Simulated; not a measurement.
# Ni2Se2, PBE +U: a self-consistent calculation at fixed positions

Program: an electronic-structure code (development build), plane waves with its own PAW datasets. The cell is a known structure type with other elements put in, at an estimated volume. It was generated, and needn't be a real material.

## Input

Lengths are in Å, energies in eV and positions fractional. Keys for the starting density, mixing and convergence are left out.

```yaml
crystal:
  lattice:
    - [5.09862466, 2.54931233, 2.54931233]
    - [2.54931233, 5.09862466, 2.54931233]
    - [2.54931233, 2.54931233, 5.09862466]
  symmetry: { detect: false, time_reversal: true }
  atoms:
    - { symbol: Ni, position: [0.0, 0.0, 0.0], spin: 2.0 }
    - { symbol: Ni, position: [0.5, 0.5, 0.5], spin: -2.0 }
    - { symbol: Se, position: [0.25, 0.25, 0.25] }
    - { symbol: Se, position: [0.75, 0.75, 0.75] }
kpoints:
  mp_grid: { grid: [6, 6, 6], shift: [0.0, 0.0, 0.0] }
magnetization:
  spin_polarized: true
scf:
  occupations: { method: gaussian, width: 0.0197 }
hamiltonian:
  pseudopotentials: { kind: paw }
  xc: pbe
  hubbard:
    projectors: all-electron-ortho-atomic
    sites: [{ species: Ni, l: d, u_eff: 3.69 }]
basis:
  ecutwfc: 420
```

## Result

- Free energy: -22615.4719 eV per cell, -5653.8680 eV per atom (its zero depends on the PAW datasets)
- Energy extrapolated to zero smearing: -22615.4718 eV per cell
- Valence electrons: 68
- k-points at the start of the run: 112
- Spin: collinear
- Total spin moment of the cell: about 0.0 μB

Electrons near each atom are the smooth valence density's integral over a sphere (radii in Å: Ni 1.38, Se 1.40). The spheres may overlap, only waves up to 11 Å⁻¹ are summed, and the values aren't ionic charges. The spin moments are the program's own, from other spheres that don't overlap.

| Atom | Electrons | Spin moment, μB |
|---|---|---|
| Ni 1 | 17.38 | 1.19 |
| Ni 2 | 17.38 | -1.19 |
| Se 3 | 15.12 | 0.00 |
| Se 4 | 15.12 | 0.00 |

Long-wave Fourier components of the smooth valence density, as the integral over the cell of the density times exp(-iG·r), in electrons:

| h k l | d, Å | Re | Im |
|---|---|---|---|
| 2 2 2 | 2.944 | 5.36 | 0.00 |
| 0 1 1 | 2.944 | 5.35 | 0.00 |
| 1 0 1 | 2.944 | 5.35 | 0.00 |
| 1 1 0 | 2.944 | 5.35 | 0.00 |
| 1 1 2 | 2.549 | 44.2 | 0.00 |
| 1 2 1 | 2.549 | 44.2 | 0.00 |
| 2 1 1 | 2.549 | 44.2 | 0.00 |
| 0 1 -1 | 1.803 | 33.1 | 0.00 |
| 1 0 -1 | 1.803 | 33.1 | 0.00 |
| 2 3 3 | 1.803 | 33.1 | 0.00 |
| 3 2 3 | 1.803 | 33.1 | 0.00 |
| 1 -1 0 | 1.803 | 33.1 | 0.00 |
| 3 3 2 | 1.803 | 33.1 | 0.00 |
| 0 0 2 | 1.537 | 4.64 | 0.00 |

This state isn't known to be the ground state.
